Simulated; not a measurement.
# F6MnCs2Na, PBE: a self-consistent calculation at fixed positions

Program: an electronic-structure code (development build), plane waves with its own PAW datasets. The cell is a known structure type with other elements put in, then strained and with its atoms displaced. It was generated, and needn't be a real material.

## Input

Lengths are in Å, energies in eV and positions fractional. Keys for the starting density, mixing and convergence are left out.

```yaml
crystal:
  lattice:
    - [-0.000857, 6.009585, -0.017797]
    - [5.956079, -0.000857, -0.023251]
    - [2.994631, 3.017392, -4.388987]
  atoms:
    - { symbol: F, position: [0.229312, 0.240874, 0.526871] }
    - { symbol: F, position: [0.762357, 0.768247, 0.467288] }
    - { symbol: Mn, position: [0.992977, 0.995977, 0.000548] }
    - { symbol: Cs, position: [0.723394, 0.238116, 0.520902] }
    - { symbol: Cs, position: [0.246951, 0.746707, 0.50148] }
    - { symbol: F, position: [0.219081, 0.207941, 0.993631] }
    - { symbol: F, position: [0.225974, 0.791069, 0.997986] }
    - { symbol: F, position: [0.786143, 0.792254, 0.991442] }
    - { symbol: F, position: [0.780813, 0.228502, 0.991358] }
    - { symbol: Na, position: [0.500013, 0.508956, 0.003254] }
kpoints:
  mp_grid: { grid: [4, 4, 4], shift: [0.5, 0.5, 0.0] }
magnetization:
  spin_polarized: false
scf:
  occupations: { method: fermi_dirac }
hamiltonian:
  pseudopotentials: { kind: paw }
  xc: pbe
basis:
  ecutwfc: 420
```

## Result

- Free energy: -21585.1948 eV per cell, -2158.5195 eV per atom (its zero depends on the PAW datasets)
- Energy extrapolated to zero smearing: -21585.0103 eV per cell
- Valence electrons: 84
- k-points at the start of the run: 32
- Spin: not polarised

Electrons near each atom are the smooth valence density's integral over a sphere (radii in Å: F 0.96, Mn 1.40, Cs 1.40, Na 1.40). The spheres may overlap, only waves up to 11 Å⁻¹ are summed, and the values aren't ionic charges.

| Atom | Electrons |
|---|---|
| F 1 | 6.69 |
| F 2 | 6.69 |
| Mn 3 | 15.79 |
| Cs 4 | 6.74 |
| Cs 5 | 6.74 |
| F 6 | 6.74 |
| F 7 | 6.74 |
| F 8 | 6.76 |
| F 9 | 6.72 |
| Na 10 | 8.31 |

Long-wave Fourier components of the smooth valence density, as its integral over the cell times exp(-iG·r), in electrons:

| h k l | d, Å | Re | Im |
|---|---|---|---|
| 1 0 1 | 4.965 | 10.7 | 0.82 |
| 0 1 1 | 4.939 | 12.7 | 0.90 |
| 1 0 0 | 4.938 | 10.3 | 0.40 |
| 0 1 0 | 4.903 | 12.2 | 0.54 |
| 0 0 1 | 4.368 | 22.0 | 1.31 |
| 1 -1 0 | 4.231 | 22.7 | 0.21 |
| 1 1 1 | 4.230 | 23.3 | -1.24 |
| 1 1 2 | 3.054 | 13.4 | -1.32 |
| 1 -1 -1 | 3.041 | 13.0 | 0.29 |
| 1 -1 1 | 3.037 | 12.9 | -0.98 |
| 1 1 0 | 3.024 | 13.2 | 0.46 |
| 2 0 1 | 3.005 | 13.3 | 2.15 |
| 0 2 1 | 2.978 | 14.1 | -0.22 |
| 1 0 2 | 2.627 | 3.95 | 0.64 |

This state isn't known to be the ground state.
